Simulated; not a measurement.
# ZnCl2, r2SCAN: a self-consistent calculation at fixed positions

Program: an electronic-structure code (development build), plane waves with its own PAW datasets. The cell is a known structure type with other elements put in, at an estimated volume. It was generated, and needn't be a real material.

## Input

Lengths are in Å, energies in eV and positions fractional. Keys for the starting density, mixing and convergence are left out.

```yaml
crystal:
  lattice:
    - [3.639559, 0.0, 0.0]
    - [-1.81978, 3.151953, 0.0]
    - [-1.81978, 1.050651, 5.501879]
  atoms:
    - { symbol: Zn, position: [0.0, 0.0, 0.0] }
    - { symbol: Cl, position: [0.25, 0.75, 0.75] }
    - { symbol: Cl, position: [0.75, 0.25, 0.25] }
kpoints:
  mp_grid: { grid: [6, 6, 3], shift: [0.5, 0.5, 0.5] }
magnetization:
  spin_polarized: false
scf:
  occupations: { method: gaussian, width: 0.0545 }
  lower_state_search: "off"
hamiltonian:
  pseudopotentials: { kind: paw }
  xc: r2scan
basis:
  ecutwfc: 500
```

## Result

- Free energy: -5496.6530 eV per cell, -1832.2177 eV per atom (its zero depends on the PAW datasets)
- Energy extrapolated to zero smearing: -5496.6530 eV per cell
- Valence electrons: 26
- k-points at the start of the run: 33
- Spin: not polarised

Electrons near each atom are the smooth valence density's integral over a sphere (radii in Å: Zn 1.40, Cl 1.28). The spheres may overlap, only waves up to 11 Å⁻¹ are summed, and the values aren't ionic charges.

| Atom | Electrons |
|---|---|
| Zn 1 | 11.02 |
| Cl 2 | 6.24 |
| Cl 3 | 6.24 |

Long-wave Fourier components of the smooth valence density, as the integral over the cell of the density times exp(-iG·r), in electrons:

| h k l | d, Å | Re | Im |
|---|---|---|---|
| 0 0 1 | 5.502 | 10.4 | 0.00 |
| 1 0 0 | 3.096 | 8.47 | 0.00 |
| 1 -1 -1 | 3.096 | 8.47 | 0.00 |
| 0 1 0 | 3.096 | 8.47 | 0.00 |
| 0 1 1 | 2.945 | 1.45 | 0.00 |
| 1 0 -1 | 2.945 | 1.45 | 0.00 |
| 1 -1 0 | 2.945 | 1.45 | 0.00 |
| 0 0 2 | 2.751 | 1.93 | 0.00 |
| 0 1 -1 | 2.505 | 12.7 | 0.00 |
| 1 0 1 | 2.505 | 12.7 | 0.00 |
| 1 -1 -2 | 2.505 | 12.7 | 0.00 |
| 0 1 2 | 2.280 | 7.02 | 0.00 |
| 1 0 -2 | 2.280 | 7.02 | 0.00 |
| 1 -1 1 | 2.280 | 7.02 | 0.00 |

This state isn't known to be the ground state.
